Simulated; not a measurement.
# As2Zn2K2, PBE0: a self-consistent calculation at fixed positions

Program: an electronic-structure code (development build), plane waves with its own PAW datasets. The cell is a known structure type with other elements put in, at an estimated volume. It was generated, and needn't be a real material.

## Input

Lengths are in Å, energies in eV and positions fractional. Keys for the starting density, mixing and convergence are left out.

```yaml
crystal:
  lattice:
    - [4.660414, 0.0, 0.0]
    - [0.0, 4.660414, 0.0]
    - [0.0, 0.0, 7.841596]
  atoms:
    - { symbol: As, position: [0.0, 0.5, 0.213] }
    - { symbol: As, position: [0.5, 0.0, 0.787] }
    - { symbol: Zn, position: [0.0, 0.0, 0.0] }
    - { symbol: Zn, position: [0.5, 0.5, 0.0] }
    - { symbol: K, position: [0.0, 0.5, 0.64] }
    - { symbol: K, position: [0.5, 0.0, 0.36] }
kpoints:
  mp_grid: { grid: [2, 2, 1], shift: [0, 0, 0] }
magnetization:
  spin_polarized: false
scf:
  occupations: { method: cold, width: 0.0512 }
hamiltonian:
  pseudopotentials: { kind: paw }
  xc: pbe0
basis:
  ecutwfc: 420
```

## Result

The hybrid ran on the mesh above. Its free energy and density were then corrected to a 4×4×3 mesh, by adding the change that a PBE run showed between the two meshes.

- Free energy: -19432.4229 eV per cell, -3238.7372 eV per atom (its zero depends on the PAW datasets)
- Valence electrons: 72
- k-points at the start of the run: 3
- Spin: not polarised

Electrons near each atom are the smooth valence density's integral over a sphere (radii in Å: As 1.40, Zn 1.40, K 1.40). The spheres may overlap, only waves up to 11 Å⁻¹ are summed, and the values aren't ionic charges.

| Atom | Electrons |
|---|---|
| As 1 | 13.92 |
| As 2 | 13.92 |
| Zn 3 | 10.78 |
| Zn 4 | 10.78 |
| K 5 | 7.84 |
| K 6 | 7.84 |

Long-wave Fourier components of the smooth valence density, as the integral over the cell of the density times exp(-iG·r), in electrons:

| h k l | d, Å | Re | Im |
|---|---|---|---|
| 0 0 1 | 7.842 | 18.8 | 0.00 |
| 0 1 1 | 4.006 | 0.00 | 13.6 |
| 0 1 -1 | 4.006 | 0.00 | -13.6 |
| 1 0 1 | 4.006 | 0.00 | -13.6 |
| 1 0 -1 | 4.006 | 0.00 | 13.6 |
| 0 0 2 | 3.921 | -4.52 | 0.00 |
| 1 1 0 | 3.295 | -14.8 | 0.00 |
| 1 -1 0 | 3.295 | -14.8 | 0.00 |
| 1 1 1 | 3.038 | 18.8 | 0.00 |
| 1 1 -1 | 3.038 | 18.8 | 0.00 |
| 1 -1 1 | 3.038 | 18.8 | 0.00 |
| 1 -1 -1 | 3.038 | 18.8 | 0.00 |
| 0 1 2 | 3.000 | 0.00 | 18.9 |
| 0 1 -2 | 3.000 | 0.00 | -18.9 |

This state isn't known to be the ground state.
